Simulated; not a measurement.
# Ir6Mo2, r2SCAN: a self-consistent calculation at fixed positions

Program: an electronic-structure code (development build), plane waves with its own PAW datasets. The cell is a slab in vacuum. It was generated, and needn't be a real material.

## Input

Lengths are in Å, energies in eV and positions fractional. Keys for the starting density, mixing and convergence are left out.

```yaml
crystal:
  lattice:
    - [5.621863, 0.0, 0.0]
    - [-2.863796, 4.772261, 0.0]
    - [0.0, 0.0, 17.290166]
  atoms:
    - { symbol: Ir, position: [0.173966, 0.843009, 0.064456] }
    - { symbol: Ir, position: [0.361841, 0.180259, 0.193885] }
    - { symbol: Ir, position: [0.17992, 0.355354, 0.064066] }
    - { symbol: Ir, position: [0.836081, 0.173717, 0.197956] }
    - { symbol: Ir, position: [0.66859, 0.83311, 0.065776] }
    - { symbol: Ir, position: [0.843483, 0.67443, 0.195212] }
    - { symbol: Mo, position: [0.669298, 0.346889, 0.065172] }
    - { symbol: Mo, position: [0.349694, 0.671351, 0.193091] }
kpoints:
  mp_grid: { grid: [4, 4, 1], shift: [0.5, 0.0, 0.0] }
magnetization:
  spin_polarized: false
scf:
  occupations: { method: cold, width: 0.0669 }
  lower_state_search: "off"
hamiltonian:
  pseudopotentials: { kind: paw }
  xc: r2scan
basis:
  ecutwfc: 500
```

## Result

- Free energy: -81620.2373 eV per cell, -10202.5297 eV per atom (its zero depends on the PAW datasets)
- Energy extrapolated to zero smearing: -81620.2418 eV per cell
- Valence electrons: 130
- k-points at the start of the run: 8
- Spin: not polarised

Electrons near each atom are the smooth valence density's integral over a sphere (radii in Å: Ir 1.40, Mo 1.40). The spheres may overlap, only waves up to 11 Å⁻¹ are summed, and the values aren't ionic charges.

| Atom | Electrons |
|---|---|
| Ir 1 | 15.89 |
| Ir 2 | 15.91 |
| Ir 3 | 15.89 |
| Ir 4 | 15.86 |
| Ir 5 | 15.91 |
| Ir 6 | 15.89 |
| Mo 7 | 12.48 |
| Mo 8 | 12.49 |

Long-wave Fourier components of the smooth valence density, as its integral over the cell times exp(-iG·r), in electrons:

| h k l | d, Å | Re | Im |
|---|---|---|---|
| 0 0 1 | 17.290 | 80.1 | -85.3 |
| 0 0 2 | 8.645 | -5.16 | -82.3 |
| 0 0 3 | 5.763 | -28.7 | -23.8 |
| 1 -1 0 | 4.867 | 2.27 | -0.68 |
| 1 0 0 | 4.821 | -0.40 | 0.77 |
| 0 1 0 | 4.772 | 0.50 | 0.76 |
| 1 -1 1 | 4.685 | -0.01 | -0.12 |
| 1 -1 -1 | 4.685 | 3.73 | 2.13 |
| 1 0 1 | 4.643 | 2.50 | -1.62 |
| 1 0 -1 | 4.643 | -3.03 | -2.51 |
| 0 1 1 | 4.600 | -1.41 | 1.90 |
| 0 1 -1 | 4.600 | 1.20 | 3.23 |
| 0 0 4 | 4.322 | 6.07 | -0.81 |
| 1 -1 2 | 4.241 | 0.45 | 1.94 |

This state isn't known to be the ground state.
